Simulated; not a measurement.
# Rb, r2SCAN: a self-consistent calculation at fixed positions

Program: an electronic-structure code (development build), plane waves with its own PAW datasets. The cell is a known structure type with other elements put in, at an estimated volume. It was generated, and needn't be a real material.

## Input

Lengths are in Å, energies in eV and positions fractional. Keys for the starting density, mixing and convergence are left out.

```yaml
crystal:
  lattice:
    - [0.0, 2.742359, 2.742359]
    - [2.742359, 0.0, 2.742359]
    - [2.742359, 2.742359, 0.0]
  atoms:
    - { symbol: Rb, position: [0.0, 0.0, 0.0] }
kpoints:
  mp_grid: { grid: [6, 6, 6], shift: [0.0, 0.0, 0.0] }
magnetization:
  spin_polarized: false
scf:
  occupations: { method: fermi_dirac, width: 0.0482 }
  lower_state_search: "off"
hamiltonian:
  pseudopotentials: { kind: paw }
  xc: r2scan
basis:
  ecutwfc: 500
```

## Result

- Free energy: -3277.1622 eV per cell, -3277.1622 eV per atom (its zero depends on the PAW datasets)
- Energy extrapolated to zero smearing: -3277.1543 eV per cell
- Valence electrons: 9
- k-points at the start of the run: 16
- Spin: not polarised

Electrons near each atom are the smooth valence density's integral over a sphere (radii in Å: Rb 1.40). The spheres may overlap, only waves up to 11 Å⁻¹ are summed, and the values aren't ionic charges.

| Atom | Electrons |
|---|---|
| Rb 1 | 7.51 |

Long-wave Fourier components of the smooth valence density, as its integral over the cell times exp(-iG·r), in electrons:

| h k l | d, Å | Re | Im |
|---|---|---|---|
| 0 1 0 | 3.167 | 4.36 | 0.00 |
| 1 0 0 | 3.167 | 4.36 | 0.00 |
| 1 1 1 | 3.167 | 4.36 | 0.00 |
| 0 0 1 | 3.167 | 4.36 | 0.00 |
| 0 1 1 | 2.742 | 3.71 | 0.00 |
| 1 0 1 | 2.742 | 3.71 | 0.00 |
| 1 1 0 | 2.742 | 3.71 | 0.00 |
| 1 1 2 | 1.939 | 1.67 | 0.00 |
| 1 2 1 | 1.939 | 1.67 | 0.00 |
| 1 -1 0 | 1.939 | 1.67 | 0.00 |
| 2 1 1 | 1.939 | 1.67 | 0.00 |
| 0 1 -1 | 1.939 | 1.67 | 0.00 |
| 1 0 -1 | 1.939 | 1.67 | 0.00 |
| 1 2 2 | 1.654 | 0.85 | 0.00 |

This state isn't known to be the ground state.
